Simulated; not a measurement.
# La2S2F2, a composed functional: a self-consistent calculation at fixed positions

Program: an electronic-structure code (development build), plane waves with its own PAW datasets. The cell is strained, with displaced atoms. It was generated, and needn't be a real material.

## Input

Lengths are in Å, energies in eV and positions fractional. Keys for the starting density, mixing and convergence are left out.

```yaml
crystal:
  lattice:
    - [4.105504, 0.004429, -0.044056]
    - [0.004429, 3.964062, -0.06345]
    - [-0.076307, -0.1099, 7.199999]
  atoms:
    - { symbol: La, position: [0.228591, 0.229172, 0.239372] }
    - { symbol: La, position: [0.747867, 0.739613, 0.774099] }
    - { symbol: S, position: [0.260601, 0.255373, 0.661591] }
    - { symbol: S, position: [0.758902, 0.737872, 0.335034] }
    - { symbol: F, position: [0.738888, 0.256553, 0.998578] }
    - { symbol: F, position: [0.241383, 0.764102, 0.001145] }
kpoints:
  mp_grid: { grid: [5, 5, 3], shift: [0.0, 0.5, 0.0] }
magnetization:
  spin_polarized: false
scf:
  occupations: { method: fermi_dirac }
  lower_state_search: "off"
hamiltonian:
  pseudopotentials: { kind: paw }
  xc: { exchange: slater, correlation: pbe }
basis:
  ecutwfc: 420
```

## Result

- Free energy: -15310.0506 eV per cell, -2551.6751 eV per atom (its zero depends on the PAW datasets)
- Energy extrapolated to zero smearing: -15310.0505 eV per cell
- Valence electrons: 48
- k-points at the start of the run: 38
- Spin: not polarised

Electrons near each atom are the smooth valence density's integral over a sphere (radii in Å: La 1.40, S 1.32, F 0.96). The spheres may overlap, only waves up to 11 Å⁻¹ are summed, and the values aren't ionic charges.

| Atom | Electrons |
|---|---|
| La 1 | 8.11 |
| La 2 | 8.09 |
| S 3 | 5.28 |
| S 4 | 5.29 |
| F 5 | 6.64 |
| F 6 | 6.64 |

Long-wave Fourier components of the smooth valence density, as its integral over the cell times exp(-iG·r), in electrons:

| h k l | d, Å | Re | Im |
|---|---|---|---|
| 0 0 1 | 7.196 | 9.88 | -0.13 |
| 1 0 0 | 4.105 | 0.60 | 0.04 |
| 0 1 0 | 3.963 | 0.24 | 0.00 |
| 1 0 -1 | 3.599 | 4.41 | 1.65 |
| 0 0 2 | 3.598 | -1.50 | 0.82 |
| 1 0 1 | 3.533 | -4.37 | -0.64 |
| 0 1 -1 | 3.518 | 4.59 | 1.35 |
| 0 1 1 | 3.426 | -3.52 | -0.39 |
| 1 1 0 | 2.853 | -1.31 | -1.06 |
| 1 -1 0 | 2.849 | 1.49 | -1.92 |
| 1 0 -2 | 2.735 | 4.98 | -0.17 |
| 0 1 -2 | 2.706 | 5.13 | 0.21 |
| 1 1 -1 | 2.687 | 12.5 | -0.22 |
| 1 0 2 | 2.678 | -5.68 | 0.16 |

This state isn't known to be the ground state.
